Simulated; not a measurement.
# SO4Zn, PBE: a self-consistent calculation at fixed positions

Program: an electronic-structure code (development build), plane waves with its own PAW datasets. The cell matches entry 1539120 of the Crystallography Open Database, at 1.005 times its volume per atom.

## Input

Lengths are in Å, energies in eV and positions fractional. Keys for the starting density, mixing and convergence are left out.

```yaml
crystal:
  lattice:
    - [0.0, 3.593708, 3.593708]
    - [3.593708, 0.0, 3.593708]
    - [3.593708, 3.593708, 0.0]
  atoms:
    - { symbol: S, position: [0.0, 0.0, 0.0] }
    - { symbol: O, position: [0.88, 0.88, 0.88] }
    - { symbol: O, position: [0.88, 0.88, 0.36] }
    - { symbol: O, position: [0.36, 0.88, 0.88] }
    - { symbol: O, position: [0.88, 0.36, 0.88] }
    - { symbol: Zn, position: [0.75, 0.75, 0.75] }
kpoints:
  mp_grid: { grid: [4, 4, 4], shift: [0.0, 0.0, 0.0] }
magnetization:
  spin_polarized: false
scf:
  occupations: { method: fermi_dirac }
  lower_state_search: "off"
hamiltonian:
  pseudopotentials: { kind: paw }
  xc: pbe
basis:
  ecutwfc: 420
```

## Result

- Free energy: -6484.5328 eV per cell, -1080.7555 eV per atom (its zero depends on the PAW datasets)
- Energy extrapolated to zero smearing: -6484.5328 eV per cell
- Valence electrons: 42
- k-points at the start of the run: 8
- Spin: not polarised

Electrons near each atom are the smooth valence density's integral over a sphere (radii in Å: S 1.32, O 0.95, Zn 1.40). The spheres may overlap, only waves up to 11 Å⁻¹ are summed, and the values aren't ionic charges.

| Atom | Electrons |
|---|---|
| S 1 | 9.85 |
| O 2 | 6.12 |
| O 3 | 6.12 |
| O 4 | 6.12 |
| O 5 | 6.12 |
| Zn 6 | 15.41 |

Long-wave Fourier components of the smooth valence density, as its integral over the cell times exp(-iG·r), in electrons:

| h k l | d, Å | Re | Im |
|---|---|---|---|
| 0 0 1 | 4.150 | 11.5 | 16.3 |
| 0 1 0 | 4.150 | 11.5 | 16.3 |
| 1 0 0 | 4.150 | 11.5 | 16.3 |
| 1 1 1 | 4.150 | 11.5 | -16.3 |
| 0 1 1 | 3.594 | -4.93 | 0.00 |
| 1 0 1 | 3.594 | -4.93 | 0.00 |
| 1 1 0 | 3.594 | -4.93 | 0.00 |
| 0 1 -1 | 2.541 | 9.20 | 0.00 |
| 1 0 -1 | 2.541 | 9.20 | 0.00 |
| 1 1 2 | 2.541 | 9.20 | 0.00 |
| 1 2 1 | 2.541 | 9.20 | 0.00 |
| 1 -1 0 | 2.541 | 9.20 | 0.00 |
| 2 1 1 | 2.541 | 9.20 | 0.00 |
| 0 1 2 | 2.167 | -3.59 | -1.92 |

This state isn't known to be the ground state.
